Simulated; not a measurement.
# CrCaF6, r2SCAN +U: a self-consistent calculation at fixed positions

Program: an electronic-structure code (development build), plane waves with its own PAW datasets. The cell matches entry 1525280 of the Crystallography Open Database, at 0.970 times its volume per atom.

## Input

Lengths are in Å, energies in eV and positions fractional. Keys for the starting density, mixing and convergence are left out.

```yaml
crystal:
  lattice:
    - [2.64135688, 1.5249876, 4.67055852]
    - [-2.64135688, 1.5249876, 4.67055852]
    - [0.0, -3.04997519, 4.67055852]
  atoms:
    - { symbol: Cr, position: [0.0, 0.0, 0.0] }
    - { symbol: Ca, position: [0.5, 0.5, 0.5] }
    - { symbol: F, position: [0.22, 0.63, 0.925] }
    - { symbol: F, position: [0.925, 0.22, 0.63] }
    - { symbol: F, position: [0.63, 0.925, 0.22] }
    - { symbol: F, position: [0.78, 0.37, 0.075] }
    - { symbol: F, position: [0.075, 0.78, 0.37] }
    - { symbol: F, position: [0.37, 0.075, 0.78] }
kpoints:
  mp_grid: { grid: [4, 4, 4], shift: [0.5, 0.5, 0.5] }
magnetization:
  spin_polarized: true
scf:
  occupations: { method: fermi_dirac }
hamiltonian:
  pseudopotentials: { kind: paw }
  xc: r2scan
  hubbard:
    projectors: all-electron-ortho-atomic
    sites: [{ species: Cr, l: d, u_eff: 4.14 }]
basis:
  ecutwfc: 500
```

## Result

- Free energy: -10068.8319 eV per cell, -1258.6040 eV per atom (its zero depends on the PAW datasets)
- Energy extrapolated to zero smearing: -10068.8319 eV per cell
- Valence electrons: 66
- k-points at the start of the run: 12
- Spin: collinear
- Total spin moment of the cell: about 2.0 μB

Electrons near each atom are the smooth valence density's integral over a sphere (radii in Å: Cr 1.40, Ca 1.40, F 0.96). The spheres may overlap, only waves up to 11 Å⁻¹ are summed, and the values aren't ionic charges. The spin moments are the program's own, from other spheres that don't overlap.

| Atom | Electrons | Spin moment, μB |
|---|---|---|
| Cr 1 | 14.37 | 1.77 |
| Ca 2 | 8.50 | 0.00 |
| F 3 | 6.74 | -0.02 |
| F 4 | 6.74 | -0.02 |
| F 5 | 6.74 | -0.02 |
| F 6 | 6.74 | -0.02 |
| F 7 | 6.74 | -0.02 |
| F 8 | 6.74 | -0.02 |

Eigenvalues of the Hubbard occupation matrices (spin up; spin down):

- Cr 1 3d: 0.27 0.34 0.34 0.97 0.97; 0.11 0.11 0.14 0.27 0.27

Long-wave Fourier components of the smooth valence density, as its integral over the cell times exp(-iG·r), in electrons:

| h k l | d, Å | Re | Im |
|---|---|---|---|
| 1 1 1 | 4.671 | 9.81 | 0.00 |
| 0 0 1 | 4.349 | 8.67 | 0.00 |
| 0 1 0 | 4.349 | 8.67 | 0.00 |
| 1 0 0 | 4.349 | 8.67 | 0.00 |
| 0 1 1 | 3.831 | 20.0 | 0.00 |
| 1 0 1 | 3.831 | 20.0 | 0.00 |
| 1 1 0 | 3.831 | 20.0 | 0.00 |
| 1 1 2 | 2.781 | 12.4 | 0.00 |
| 1 2 1 | 2.781 | 12.4 | 0.00 |
| 2 1 1 | 2.781 | 12.4 | 0.00 |
| 0 1 -1 | 2.641 | -0.98 | 0.00 |
| 1 0 -1 | 2.641 | -0.98 | 0.00 |
| 1 -1 0 | 2.641 | -0.98 | 0.00 |
| 1 2 2 | 2.390 | 0.17 | 0.00 |

This state isn't known to be the ground state.
